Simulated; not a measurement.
# Y2Li2F8, PBE: a self-consistent calculation at fixed positions

Program: an electronic-structure code (development build), plane waves with its own PAW datasets. The cell is disordered. It was generated, and needn't be a real material.

## Input

Lengths are in Å, energies in eV and positions fractional. Keys for the starting density, mixing and convergence are left out.

```yaml
crystal:
  lattice:
    - [5.09077, 0.249407, 0.086234]
    - [0.999554, 5.150836, 0.350393]
    - [0.138481, -0.129245, 5.144797]
  atoms:
    - { symbol: "Y", position: [0.885234, 0.906375, 0.851534] }
    - { symbol: "Y", position: [0.283537, 0.681485, 0.34699] }
    - { symbol: Li, position: [0.812654, 0.166496, 0.336411] }
    - { symbol: Li, position: [0.706821, 0.456932, 0.71071] }
    - { symbol: F, position: [0.711619, 0.558305, 0.091464] }
    - { symbol: F, position: [0.735855, 0.776296, 0.296898] }
    - { symbol: F, position: [0.19365, 0.445101, 0.970271] }
    - { symbol: F, position: [0.355262, 0.327764, 0.712657] }
    - { symbol: F, position: [0.370234, 0.697659, 0.873126] }
    - { symbol: F, position: [0.343214, 0.04674, 0.613748] }
    - { symbol: F, position: [0.508612, 0.29516, 0.008778] }
    - { symbol: F, position: [0.118993, 0.293079, 0.5021] }
kpoints:
  mp_grid: { grid: [4, 4, 4], shift: [0.5, 0.5, 0.5] }
magnetization:
  spin_polarized: false
scf:
  occupations: { method: fermi_dirac, width: 0.0132 }
  lower_state_search: "off"
hamiltonian:
  pseudopotentials: { kind: paw }
  xc: pbe
basis:
  ecutwfc: 420
```

## Result

- Free energy: -14558.3954 eV per cell, -1213.1996 eV per atom (its zero depends on the PAW datasets)
- Energy extrapolated to zero smearing: -14558.3940 eV per cell
- Valence electrons: 84
- k-points at the start of the run: 32
- Spin: not polarised

Electrons near each atom are the smooth valence density's integral over a sphere (radii in Å: Y 1.40, Li 1.40, F 0.96). The spheres may overlap, only waves up to 11 Å⁻¹ are summed, and the values aren't ionic charges.

| Atom | Electrons |
|---|---|
| Y 1 | 8.74 |
| Y 2 | 8.73 |
| Li 3 | 2.88 |
| Li 4 | 3.18 |
| F 5 | 6.81 |
| F 6 | 6.74 |
| F 7 | 6.82 |
| F 8 | 6.88 |
| F 9 | 6.77 |
| F 10 | 6.81 |
| F 11 | 6.79 |
| F 12 | 6.79 |

Long-wave Fourier components of the smooth valence density, as the integral over the cell of the density times exp(-iG·r), in electrons:

| h k l | d, Å | Re | Im |
|---|---|---|---|
| 0 0 1 | 5.140 | 6.53 | 6.38 |
| 0 1 0 | 5.103 | -11.3 | 1.66 |
| 1 0 0 | 4.947 | -8.93 | -10.6 |
| 1 1 0 | 4.067 | -3.96 | 7.30 |
| 0 1 1 | 3.692 | -1.26 | 8.83 |
| 1 0 1 | 3.623 | 6.53 | 5.39 |
| 0 1 -1 | 3.554 | -20.6 | 0.07 |
| 1 0 -1 | 3.508 | -17.6 | 11.3 |
| 1 1 1 | 3.281 | 2.56 | 10.1 |
| 1 -1 0 | 3.193 | 13.2 | 4.25 |
| 1 1 -1 | 3.105 | 13.3 | 10.3 |
| 1 -1 -1 | 2.716 | 0.11 | -6.34 |
| 1 -1 1 | 2.709 | 6.50 | 0.28 |
| 0 0 2 | 2.570 | 3.76 | 6.05 |

This state isn't known to be the ground state.
